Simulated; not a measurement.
# Co4As4, a composed functional: a self-consistent calculation at fixed positions

Program: an electronic-structure code (development build), plane waves with its own PAW datasets. The cell matches entry 9007662 of the Crystallography Open Database, at 0.962 times its volume per atom.

## Input

Lengths are in Å, energies in eV and positions fractional. Keys for the starting density, mixing and convergence are left out.

```yaml
crystal:
  lattice:
    - [5.21694501, 0.0, 0.0]
    - [0.0, 5.79117711, 0.0]
    - [0.0, 0.0, 3.44292512]
  atoms:
    - { symbol: Co, position: [0.002, 0.2002, 0.25] }
    - { symbol: Co, position: [0.998, 0.7998, 0.75] }
    - { symbol: Co, position: [0.502, 0.2998, 0.25] }
    - { symbol: Co, position: [0.498, 0.7002, 0.75] }
    - { symbol: As, position: [0.1996, 0.5867, 0.25] }
    - { symbol: As, position: [0.8004, 0.4133, 0.75] }
    - { symbol: As, position: [0.6996, 0.9133, 0.25] }
    - { symbol: As, position: [0.3004, 0.0867, 0.75] }
kpoints:
  mp_grid: { grid: [4, 3, 5], shift: [0.5, 0.0, 0.0] }
magnetization:
  spin_polarized: false
scf:
  occupations: { method: fermi_dirac }
  lower_state_search: "off"
hamiltonian:
  pseudopotentials: { kind: paw }
  xc: { exchange: b88, correlation: pbe }
basis:
  ecutwfc: 420
```

## Result

- Free energy: -40004.9625 eV per cell, -5000.6203 eV per atom (its zero depends on the PAW datasets)
- Energy extrapolated to zero smearing: -40004.8715 eV per cell
- Valence electrons: 128
- k-points at the start of the run: 12
- Spin: not polarised

Electrons near each atom are the smooth valence density's integral over a sphere (radii in Å: Co 1.39, As 1.40). The spheres may overlap, only waves up to 11 Å⁻¹ are summed, and the values aren't ionic charges.

| Atom | Electrons |
|---|---|
| Co 1 | 17.24 |
| Co 2 | 17.24 |
| Co 3 | 17.24 |
| Co 4 | 17.24 |
| As 5 | 14.47 |
| As 6 | 14.47 |
| As 7 | 14.47 |
| As 8 | 14.47 |

Long-wave Fourier components of the smooth valence density, as its integral over the cell times exp(-iG·r), in electrons:

| h k l | d, Å | Re | Im |
|---|---|---|---|
| 1 1 0 | 3.876 | 5.05 | 0.00 |
| 1 -1 0 | 3.876 | 5.05 | 0.00 |
| 0 1 1 | 2.959 | -27.2 | 0.00 |
| 0 1 -1 | 2.959 | 27.2 | 0.00 |
| 0 2 0 | 2.896 | -22.2 | 0.00 |
| 2 0 0 | 2.608 | 17.5 | 0.00 |
| 1 1 1 | 2.574 | 29.0 | 0.00 |
| 1 1 -1 | 2.574 | -29.0 | 0.00 |
| 1 -1 1 | 2.574 | 29.0 | 0.00 |
| 1 -1 -1 | 2.574 | -29.0 | 0.00 |
| 1 2 0 | 2.532 | -30.2 | 0.00 |
| 1 -2 0 | 2.532 | 30.2 | 0.00 |
| 2 1 0 | 2.378 | 9.37 | 0.00 |
| 2 -1 0 | 2.378 | -9.37 | 0.00 |

This state isn't known to be the ground state.
